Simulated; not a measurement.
# NaCuO2, PBE: a self-consistent calculation at fixed positions

Program: an electronic-structure code (development build), plane waves with its own PAW datasets. The cell is a known structure type with other elements put in, then strained and with its atoms displaced. It was generated, and needn't be a real material.

## Input

Lengths are in Å, energies in eV and positions fractional. Keys for the starting density, mixing and convergence are left out.

```yaml
crystal:
  lattice:
    - [3.864114, -0.045796, 0.041823]
    - [-0.045796, 3.703878, 0.046151]
    - [0.034461, 0.038027, 3.099868]
  atoms:
    - { symbol: Na, position: [0.510779, 0.489082, 0.507053] }
    - { symbol: Cu, position: [0.008558, 0.00545, 0.975808] }
    - { symbol: O, position: [0.022598, 0.497223, 0.993831] }
    - { symbol: O, position: [0.495241, 0.01417, 0.004011] }
kpoints:
  mp_grid: { grid: [5, 5, 6], shift: [0.5, 0.5, 0.5] }
magnetization:
  spin_polarized: false
scf:
  occupations: { method: fermi_dirac }
  lower_state_search: "off"
hamiltonian:
  pseudopotentials: { kind: paw }
  xc: pbe
basis:
  ecutwfc: 420
```

## Result

- Free energy: -9244.3843 eV per cell, -2311.0961 eV per atom (its zero depends on the PAW datasets)
- Energy extrapolated to zero smearing: -9244.3226 eV per cell
- Valence electrons: 40
- k-points at the start of the run: 75
- Spin: not polarised

Electrons near each atom are the smooth valence density's integral over a sphere (radii in Å: Na 1.40, Cu 1.40, O 0.95). The spheres may overlap, only waves up to 11 Å⁻¹ are summed, and the values aren't ionic charges.

| Atom | Electrons |
|---|---|
| Na 1 | 8.55 |
| Cu 2 | 19.35 |
| O 3 | 5.60 |
| O 4 | 5.57 |

Long-wave Fourier components of the smooth valence density, as its integral over the cell times exp(-iG·r), in electrons:

| h k l | d, Å | Re | Im |
|---|---|---|---|
| 1 0 0 | 3.862 | 8.35 | -1.23 |
| 0 1 0 | 3.702 | 8.30 | -1.57 |
| 0 0 1 | 3.099 | 16.7 | 2.57 |
| 1 -1 0 | 2.706 | 11.8 | -0.97 |
| 1 1 0 | 2.640 | 11.7 | -0.44 |
| 1 0 1 | 2.444 | 18.9 | 0.20 |
| 0 1 1 | 2.406 | 18.7 | 1.03 |
| 1 0 -1 | 2.391 | 18.4 | -3.62 |
| 0 1 -1 | 2.347 | 18.3 | -1.83 |
| 1 1 1 | 2.043 | 0.01 | 1.50 |
| 1 -1 -1 | 2.041 | -0.03 | -1.31 |
| 1 -1 1 | 2.036 | 0.06 | 2.58 |
| 1 1 -1 | 1.978 | -0.14 | -2.34 |
| 2 0 0 | 1.931 | 21.7 | -2.50 |

This state isn't known to be the ground state.
